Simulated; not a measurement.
# KAg2PS4, r2SCAN: a self-consistent calculation at fixed positions

Program: an electronic-structure code (development build), plane waves with its own PAW datasets. The cell is disordered. It was generated, and needn't be a real material.

## Input

Lengths are in Å, energies in eV and positions fractional. Keys for the starting density, mixing and convergence are left out.

```yaml
crystal:
  lattice:
    - [5.222325, -0.909607, -1.010508]
    - [0.586934, 6.841894, -0.236502]
    - [0.953155, -0.062739, 4.947793]
  atoms:
    - { symbol: K, position: [0.316619, 0.16923, 0.81861] }
    - { symbol: Ag, position: [0.824482, 0.277671, 0.19368] }
    - { symbol: Ag, position: [0.099103, 0.655577, 0.998006] }
    - { symbol: P, position: [0.628658, 0.922975, 0.405042] }
    - { symbol: S, position: [0.08517, 0.967231, 0.323037] }
    - { symbol: S, position: [0.812225, 0.411296, 0.688847] }
    - { symbol: S, position: [0.592392, 0.603483, 0.036743] }
    - { symbol: S, position: [0.282256, 0.673002, 0.499894] }
kpoints:
  mp_grid: { grid: [4, 3, 4], shift: [0.5, 0.5, 0.0] }
magnetization:
  spin_polarized: false
scf:
  occupations: { method: cold, width: 0.0293 }
  lower_state_search: "off"
hamiltonian:
  pseudopotentials: { kind: paw }
  xc: r2scan
basis:
  ecutwfc: 500
```

## Result

- Free energy: -21131.2043 eV per cell, -2641.4005 eV per atom (its zero depends on the PAW datasets)
- Energy extrapolated to zero smearing: -21131.2043 eV per cell
- Valence electrons: 76
- k-points at the start of the run: 24
- Spin: not polarised

Electrons near each atom are the smooth valence density's integral over a sphere (radii in Å: K 1.40, Ag 1.40, P 1.39, S 1.32). The spheres may overlap, only waves up to 11 Å⁻¹ are summed, and the values aren't ionic charges.

| Atom | Electrons |
|---|---|
| K 1 | 7.86 |
| Ag 2 | 17.94 |
| Ag 3 | 17.98 |
| P 4 | 4.03 |
| S 5 | 5.17 |
| S 6 | 5.16 |
| S 7 | 5.08 |
| S 8 | 5.10 |

Long-wave Fourier components of the smooth valence density, as the integral over the cell of the density times exp(-iG·r), in electrons:

| h k l | d, Å | Re | Im |
|---|---|---|---|
| 0 1 0 | 6.847 | -11.2 | -1.65 |
| 1 0 0 | 5.380 | 16.4 | 1.16 |
| 0 0 1 | 5.037 | 18.1 | -11.3 |
| 1 -1 0 | 4.402 | -25.6 | -5.48 |
| 0 1 -1 | 4.117 | -6.45 | 5.24 |
| 1 1 0 | 4.077 | 12.7 | -1.18 |
| 0 1 1 | 4.000 | -16.7 | 1.50 |
| 1 0 -1 | 3.679 | -3.49 | 5.04 |
| 1 0 1 | 3.675 | 24.1 | -10.8 |
| 0 2 0 | 3.423 | -16.4 | -12.6 |
| 1 -1 1 | 3.345 | -1.55 | 3.40 |
| 1 -1 -1 | 3.285 | -18.6 | -17.0 |
| 1 1 -1 | 3.198 | 5.77 | 23.8 |
| 1 1 1 | 3.140 | -5.32 | -7.88 |

This state isn't known to be the ground state.
